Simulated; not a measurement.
# Na2Se4As2K4, a composed functional: a self-consistent calculation at fixed positions

Program: an electronic-structure code (development build), plane waves with its own PAW datasets. The cell is a known structure type with other elements put in, at an estimated volume, with no exact symmetry. It was generated, and needn't be a real material.

## Input

Lengths are in Å, energies in eV and positions fractional. Keys for the starting density, mixing and convergence are left out.

```yaml
crystal:
  lattice:
    - [-0.06310711, -0.25103553, 6.93138646]
    - [6.57835533, 0.09680236, -0.06299548]
    - [3.43001581, 7.88939012, -3.78009617]
  atoms:
    - { symbol: Na, position: [0.221504, 0.018518, 0.953189] }
    - { symbol: Na, position: [0.75267, 0.957486, 0.012038] }
    - { symbol: Se, position: [0.601652, 0.613989, 0.218198] }
    - { symbol: Se, position: [0.33071, 0.391807, 0.755717] }
    - { symbol: Se, position: [0.905904, 0.835957, 0.808557] }
    - { symbol: Se, position: [0.058508, 0.20729, 0.188547] }
    - { symbol: As, position: [0.71122, 0.5347, 0.975236] }
    - { symbol: As, position: [0.215664, 0.479249, 0.008495] }
    - { symbol: K, position: [0.834129, 0.409109, 0.663655] }
    - { symbol: K, position: [0.19078, 0.600841, 0.354037] }
    - { symbol: K, position: [0.687562, 0.071184, 0.308216] }
    - { symbol: K, position: [0.335857, 0.913804, 0.643247] }
kpoints:
  mp_grid: { grid: [3, 3, 3], shift: [0.0, 0.5, 0.0] }
magnetization:
  spin_polarized: false
scf:
  occupations: { method: gaussian, width: 0.0108 }
  lower_state_search: "off"
hamiltonian:
  pseudopotentials: { kind: paw }
  xc: { exchange: rpbe, correlation: pbe }
basis:
  ecutwfc: 420
```

## Result

- Free energy: -40775.5799 eV per cell, -3397.9650 eV per atom (its zero depends on the PAW datasets)
- Energy extrapolated to zero smearing: -40775.5795 eV per cell
- Valence electrons: 148
- k-points at the start of the run: 14
- Spin: not polarised

Electrons near each atom are the smooth valence density's integral over a sphere (radii in Å: Na 1.40, Se 1.40, As 1.40, K 1.40). The spheres may overlap, only waves up to 11 Å⁻¹ are summed, and the values aren't ionic charges.

| Atom | Electrons |
|---|---|
| Na 1 | 8.38 |
| Na 2 | 8.30 |
| Se 3 | 14.92 |
| Se 4 | 14.95 |
| Se 5 | 15.01 |
| Se 6 | 15.00 |
| As 7 | 13.77 |
| As 8 | 13.82 |
| K 9 | 7.85 |
| K 10 | 7.85 |
| K 11 | 7.84 |
| K 12 | 7.85 |

Long-wave Fourier components of the smooth valence density, as its integral over the cell times exp(-iG·r), in electrons:

| h k l | d, Å | Re | Im |
|---|---|---|---|
| 0 0 1 | 7.698 | 42.0 | 2.95 |
| 1 0 -1 | 6.487 | -1.72 | 1.32 |
| 1 0 0 | 6.145 | 7.79 | -1.17 |
| 0 1 1 | 6.109 | -13.8 | 2.71 |
| 0 1 0 | 5.987 | -20.7 | 2.17 |
| 1 -1 -1 | 4.807 | 2.82 | -0.27 |
| 1 1 0 | 4.726 | -4.52 | -1.04 |
| 1 0 -2 | 4.272 | 3.43 | -4.21 |
| 1 -1 -2 | 4.213 | -30.6 | -11.6 |
| 0 1 2 | 4.101 | -13.4 | 9.17 |
| 1 1 -1 | 4.081 | 16.3 | 3.67 |
| 0 1 -1 | 3.992 | -2.25 | -0.05 |
| 1 0 1 | 3.986 | 15.3 | 7.33 |
| 1 1 1 | 3.975 | -29.1 | -6.66 |

This state isn't known to be the ground state.
